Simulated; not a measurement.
# SiGe, a composed functional: a self-consistent calculation at fixed positions

Program: an electronic-structure code (development build), plane waves with its own PAW datasets. The cell is a known structure type with other elements put in, then strained and with its atoms displaced. It was generated, and needn't be a real material.

## Input

Lengths are in Å, energies in eV and positions fractional. Keys for the starting density, mixing and convergence are left out.

```yaml
crystal:
  lattice:
    - [0.062786, 2.339109, 2.510737]
    - [2.536228, 0.02973, 2.543792]
    - [2.494847, 2.330782, 0.071112]
  atoms:
    - { symbol: Si, position: [0.02843, 0.920258, 0.100509] }
    - { symbol: Ge, position: [0.273085, 0.168668, 0.366431] }
kpoints:
  mp_grid: { grid: [4, 4, 4], shift: [0, 0, 0] }
magnetization:
  spin_polarized: false
scf:
  occupations: { method: cold, width: 0.0127 }
hamiltonian:
  pseudopotentials: { kind: paw }
  xc:
    exchange: pbe
    correlation: pbe
    exx: [{ coeff: 0.334, omega: 0.513 }, { coeff: 0.048 }]
basis:
  ecutwfc: 420
```

## Result

The hybrid ran on the mesh above. Its free energy and density were then corrected to a 6×6×6 mesh, by adding the change that a PBE run showed between the two meshes.

- Free energy: -4929.8560 eV per cell, -2464.9280 eV per atom (its zero depends on the PAW datasets)
- Valence electrons: 18
- k-points at the start of the run: 36
- Spin: not polarised

Electrons near each atom are the smooth valence density's integral over a sphere (radii in Å: Si 1.40, Ge 1.40). The spheres may overlap, only waves up to 11 Å⁻¹ are summed, and the values aren't ionic charges.

| Atom | Electrons |
|---|---|
| Si 1 | 4.62 |
| Ge 2 | 14.19 |

Long-wave Fourier components of the smooth valence density, as its integral over the cell times exp(-iG·r), in electrons:

| h k l | d, Å | Re | Im |
|---|---|---|---|
| 1 1 1 | 2.864 | 4.40 | 8.61 |
| 0 1 0 | 2.817 | 5.48 | -7.77 |
| 1 0 0 | 2.772 | -0.43 | -9.42 |
| 0 0 1 | 2.759 | -5.49 | -7.50 |
| 1 1 0 | 2.490 | -7.56 | -2.92 |
| 0 1 1 | 2.482 | -7.89 | 1.83 |
| 1 0 1 | 2.320 | -4.98 | 6.05 |
| 1 2 1 | 1.796 | 6.46 | 0.94 |
| 1 0 -1 | 1.722 | 5.14 | 3.45 |
| 2 1 1 | 1.711 | 5.43 | -3.04 |
| 1 1 2 | 1.702 | 2.79 | -5.49 |
| 1 -1 0 | 1.688 | 4.85 | -3.73 |
| 0 1 -1 | 1.684 | 1.94 | 5.76 |
| 2 2 1 | 1.516 | -0.26 | -5.58 |

This state isn't known to be the ground state.
